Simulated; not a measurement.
# NGeCa3, a composed functional: a self-consistent calculation at fixed positions

Program: an electronic-structure code (development build), plane waves with its own PAW datasets. The cell is strained, with displaced atoms. It was generated, and needn't be a real material.

## Input

Lengths are in Å, energies in eV and positions fractional. Keys for the starting density, mixing and convergence are left out.

```yaml
crystal:
  lattice:
    - [4.743211, 0.004531, -0.010864]
    - [0.004531, 4.749439, 0.001707]
    - [-0.010864, 0.001707, 4.729281]
  atoms:
    - { symbol: "N", position: [0.492312, 0.51899, 0.513711] }
    - { symbol: Ge, position: [0.050802, 0.969913, 0.953256] }
    - { symbol: Ca, position: [0.960196, 0.489028, 0.418568] }
    - { symbol: Ca, position: [0.446388, 0.005373, 0.530005] }
    - { symbol: Ca, position: [0.478852, 0.487141, 0.982609] }
kpoints:
  mp_grid: { grid: [4, 4, 4], shift: [0.5, 0.5, 0.5] }
magnetization:
  spin_polarized: false
scf:
  occupations: { method: fermi_dirac }
  lower_state_search: "off"
hamiltonian:
  pseudopotentials: { kind: paw }
  xc: { exchange: rpbe, correlation: lyp }
basis:
  ecutwfc: 420
```

## Result

- Free energy: -10156.3362 eV per cell, -2031.2672 eV per atom (its zero depends on the PAW datasets)
- Energy extrapolated to zero smearing: -10156.2699 eV per cell
- Valence electrons: 49
- k-points at the start of the run: 32
- Spin: not polarised

Electrons near each atom are the smooth valence density's integral over a sphere (radii in Å: N 1.02, Ge 1.40, Ca 1.40). The spheres may overlap, only waves up to 11 Å⁻¹ are summed, and the values aren't ionic charges.

| Atom | Electrons |
|---|---|
| N 1 | 4.84 |
| Ge 2 | 12.92 |
| Ca 3 | 8.60 |
| Ca 4 | 8.65 |
| Ca 5 | 8.67 |

Long-wave Fourier components of the smooth valence density, as its integral over the cell times exp(-iG·r), in electrons:

| h k l | d, Å | Re | Im |
|---|---|---|---|
| 0 1 0 | 4.749 | -0.32 | 1.43 |
| 1 0 0 | 4.743 | -0.53 | -5.64 |
| 0 0 1 | 4.729 | 0.39 | 2.43 |
| 1 1 0 | 3.359 | 8.51 | -4.10 |
| 1 0 -1 | 3.357 | 5.62 | -0.94 |
| 1 -1 0 | 3.353 | 7.32 | -7.40 |
| 0 1 1 | 3.352 | 6.15 | 7.56 |
| 0 1 -1 | 3.350 | 7.54 | -4.61 |
| 1 0 1 | 3.341 | 9.95 | -5.22 |
| 1 1 -1 | 2.742 | 19.9 | -1.81 |
| 1 -1 -1 | 2.740 | 17.7 | -6.63 |
| 1 1 1 | 2.735 | 19.4 | 8.10 |
| 1 -1 1 | 2.730 | 19.9 | 2.89 |
| 0 2 0 | 2.375 | 23.8 | 3.43 |

This state isn't known to be the ground state.
